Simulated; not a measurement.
# BaBe2Ge2, a composed functional: a self-consistent calculation at fixed positions

Program: an electronic-structure code (development build), plane waves with its own PAW datasets. The cell is a known structure type with other elements put in, at an estimated volume. It was generated, and needn't be a real material.

## Input

Lengths are in Å, energies in eV and positions fractional. Keys for the starting density, mixing and convergence are left out.

```yaml
crystal:
  lattice:
    - [0.0, 4.276893, 0.0]
    - [4.276893, 0.0, 0.0]
    - [2.138447, 2.138447, -5.046023]
  atoms:
    - { symbol: Ba, position: [0.0, 0.0, 0.0] }
    - { symbol: Be, position: [0.75, 0.25, 0.5] }
    - { symbol: Be, position: [0.25, 0.75, 0.5] }
    - { symbol: Ge, position: [0.376, 0.376, 0.248] }
    - { symbol: Ge, position: [0.624, 0.624, 0.752] }
kpoints:
  mp_grid: { grid: [5, 5, 4], shift: [0.5, 0.5, 0.5] }
magnetization:
  spin_polarized: false
scf:
  occupations: { method: cold, width: 0.0403 }
  lower_state_search: "off"
hamiltonian:
  pseudopotentials: { kind: paw }
  xc: { exchange: b88, correlation: pbe }
basis:
  ecutwfc: 420
```

## Result

- Free energy: -14770.8291 eV per cell, -2954.1658 eV per atom (its zero depends on the PAW datasets)
- Energy extrapolated to zero smearing: -14770.8289 eV per cell
- Valence electrons: 42
- k-points at the start of the run: 30
- Spin: not polarised

Electrons near each atom are the smooth valence density's integral over a sphere (radii in Å: Ba 1.40, Be 1.31, Ge 1.40). The spheres may overlap, only waves up to 11 Å⁻¹ are summed, and the values aren't ionic charges.

| Atom | Electrons |
|---|---|
| Ba 1 | 7.51 |
| Be 2 | 1.70 |
| Be 3 | 1.70 |
| Ge 4 | 13.14 |
| Ge 5 | 13.14 |

Long-wave Fourier components of the smooth valence density, as its integral over the cell times exp(-iG·r), in electrons:

| h k l | d, Å | Re | Im |
|---|---|---|---|
| 0 0 1 | 5.046 | 4.32 | 0.00 |
| 0 1 1 | 3.938 | -10.6 | 0.00 |
| 1 0 1 | 3.938 | -10.6 | 0.00 |
| 0 1 0 | 3.938 | -10.6 | 0.00 |
| 1 0 0 | 3.938 | -10.6 | 0.00 |
| 1 1 1 | 3.024 | 21.7 | 0.00 |
| 1 -1 0 | 3.024 | 21.8 | 0.00 |
| 0 1 2 | 2.644 | 15.1 | 0.00 |
| 1 0 2 | 2.644 | 15.1 | 0.00 |
| 0 1 -1 | 2.644 | 15.1 | 0.00 |
| 1 0 -1 | 2.644 | 15.1 | 0.00 |
| 1 1 2 | 2.594 | 3.34 | 0.00 |
| 1 -1 1 | 2.594 | 3.34 | 0.00 |
| 1 -1 -1 | 2.594 | 3.34 | 0.00 |

This state isn't known to be the ground state.
